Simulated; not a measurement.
# Rb2TeBr6, r2SCAN: a self-consistent calculation at fixed positions

Program: an electronic-structure code (development build), plane waves with its own PAW datasets. The cell is a known structure type with other elements put in, then strained and with its atoms displaced. It was generated, and needn't be a real material.

## Input

Lengths are in Å, energies in eV and positions fractional. Keys for the starting density, mixing and convergence are left out.

```yaml
crystal:
  lattice:
    - [0.002481, 5.474354, 5.205542]
    - [5.469718, 0.029263, 5.17876]
    - [5.373799, 5.351653, 0.125182]
  atoms:
    - { symbol: Rb, position: [0.23542, 0.231651, 0.280297] }
    - { symbol: Rb, position: [0.713003, 0.749156, 0.737039] }
    - { symbol: Te, position: [0.028088, 0.99288, 0.995191] }
    - { symbol: Br, position: [0.728169, 0.222606, 0.25029] }
    - { symbol: Br, position: [0.226673, 0.749363, 0.264926] }
    - { symbol: Br, position: [0.221825, 0.756035, 0.769086] }
    - { symbol: Br, position: [0.737123, 0.260004, 0.738012] }
    - { symbol: Br, position: [0.219132, 0.258975, 0.734918] }
    - { symbol: Br, position: [0.763978, 0.747566, 0.236283] }
kpoints:
  mp_grid: { grid: [3, 3, 3], shift: [0.5, 0.0, 0.5] }
magnetization:
  spin_polarized: false
scf:
  occupations: { method: fermi_dirac }
  lower_state_search: "off"
hamiltonian:
  pseudopotentials: { kind: paw }
  xc: r2scan
basis:
  ecutwfc: 500
```

## Result

- Free energy: -30317.2405 eV per cell, -3368.5823 eV per atom (its zero depends on the PAW datasets)
- Energy extrapolated to zero smearing: -30317.2405 eV per cell
- Valence electrons: 76
- k-points at the start of the run: 14
- Spin: not polarised

Electrons near each atom are the smooth valence density's integral over a sphere (radii in Å: Rb 1.40, Te 1.40, Br 1.40). The spheres may overlap, only waves up to 11 Å⁻¹ are summed, and the values aren't ionic charges.

| Atom | Electrons |
|---|---|
| Rb 1 | 7.44 |
| Rb 2 | 7.44 |
| Te 3 | 14.09 |
| Br 4 | 6.12 |
| Br 5 | 6.13 |
| Br 6 | 6.15 |
| Br 7 | 6.06 |
| Br 8 | 6.24 |
| Br 9 | 6.14 |

Long-wave Fourier components of the smooth valence density, as its integral over the cell times exp(-iG·r), in electrons:

| h k l | d, Å | Re | Im |
|---|---|---|---|
| 1 1 1 | 6.197 | 18.3 | -0.36 |
| 1 0 0 | 6.187 | 14.5 | -2.01 |
| 0 1 0 | 6.144 | 14.7 | 0.67 |
| 0 0 1 | 6.000 | 11.2 | 0.43 |
| 0 1 1 | 5.419 | 10.4 | 1.18 |
| 1 0 1 | 5.396 | 10.2 | -1.90 |
| 1 1 0 | 5.127 | 9.98 | -1.71 |
| 1 -1 0 | 3.858 | 13.1 | -2.68 |
| 1 1 2 | 3.790 | 12.8 | 0.71 |
| 2 1 1 | 3.772 | 12.2 | -0.02 |
| 1 2 1 | 3.760 | 13.5 | -0.47 |
| 1 0 -1 | 3.690 | 12.8 | -0.42 |
| 0 1 -1 | 3.664 | 12.8 | 3.33 |
| 2 0 1 | 3.276 | 13.7 | -2.09 |

This state isn't known to be the ground state.
